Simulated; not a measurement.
# Sn2O5HCa2, PBE: a self-consistent calculation at fixed positions

Program: an electronic-structure code (development build), plane waves with its own PAW datasets. The cell is a crystal's, with a point defect. It was generated, and needn't be a real material.

## Input

Lengths are in Å, energies in eV and positions fractional. Keys for the starting density, mixing and convergence are left out.

```yaml
crystal:
  lattice:
    - [3.698399, 0.002315, -3.731027]
    - [-0.019671, 3.744245, -0.021986]
    - [3.713404, -0.041657, 3.746032]
  atoms:
    - { symbol: Sn, position: [0.013103, 0.974148, 0.047867] }
    - { symbol: Sn, position: [0.504941, 0.045566, 0.45142] }
    - { symbol: O, position: [0.293564, 0.538275, 0.731715] }
    - { symbol: O, position: [0.747122, 0.492281, 0.258807] }
    - { symbol: O, position: [0.956615, 0.942902, 0.490215] }
    - { symbol: H, position: [0.569309, 0.966286, 0.980327] }
    - { symbol: O, position: [0.248314, 0.511138, 0.268653] }
    - { symbol: O, position: [0.781663, 0.519849, 0.802482] }
    - { symbol: Ca, position: [0.010471, 0.500656, 0.525467] }
    - { symbol: Ca, position: [0.441903, 0.415867, 0.97412] }
kpoints:
  mp_grid: { grid: [4, 5, 4], shift: [0.5, 0.0, 0.0] }
magnetization:
  spin_polarized: false
scf:
  occupations: { method: fermi_dirac }
  lower_state_search: "off"
hamiltonian:
  pseudopotentials: { kind: paw }
  xc: pbe
basis:
  ecutwfc: 420
```

## Result

- Free energy: -18519.5748 eV per cell, -1851.9575 eV per atom (its zero depends on the PAW datasets)
- Energy extrapolated to zero smearing: -18519.4754 eV per cell
- Valence electrons: 79
- k-points at the start of the run: 40
- Spin: not polarised

Electrons near each atom are the smooth valence density's integral over a sphere (radii in Å: Sn 1.40, O 0.95, H 0.66, Ca 1.40). The spheres may overlap, only waves up to 11 Å⁻¹ are summed, and the values aren't ionic charges.

| Atom | Electrons |
|---|---|
| Sn 1 | 12.06 |
| Sn 2 | 12.03 |
| O 3 | 5.98 |
| O 4 | 5.64 |
| O 5 | 5.79 |
| H 6 | 0.64 |
| O 7 | 5.80 |
| O 8 | 5.63 |
| Ca 9 | 11.41 |
| Ca 10 | 11.09 |

Long-wave Fourier components of the smooth valence density, as its integral over the cell times exp(-iG·r), in electrons:

| h k l | d, Å | Re | Im |
|---|---|---|---|
| 0 0 1 | 5.274 | -4.38 | -4.63 |
| 1 0 0 | 5.253 | 4.55 | -2.02 |
| 0 1 0 | 3.744 | -8.72 | -0.77 |
| 1 0 -1 | 3.738 | -0.58 | -0.95 |
| 1 0 1 | 3.706 | 0.39 | -2.14 |
| 0 1 -1 | 3.076 | -1.39 | 5.38 |
| 1 1 0 | 3.050 | 2.52 | 10.6 |
| 1 -1 0 | 3.048 | 3.20 | -4.57 |
| 0 1 1 | 3.030 | -3.96 | -7.15 |
| 1 1 -1 | 2.661 | 16.8 | -1.77 |
| 1 -1 1 | 2.648 | 17.5 | -2.44 |
| 0 0 2 | 2.637 | 11.0 | 3.66 |
| 1 -1 -1 | 2.630 | 20.0 | -2.46 |
| 2 0 0 | 2.627 | 11.7 | 6.17 |

This state isn't known to be the ground state.
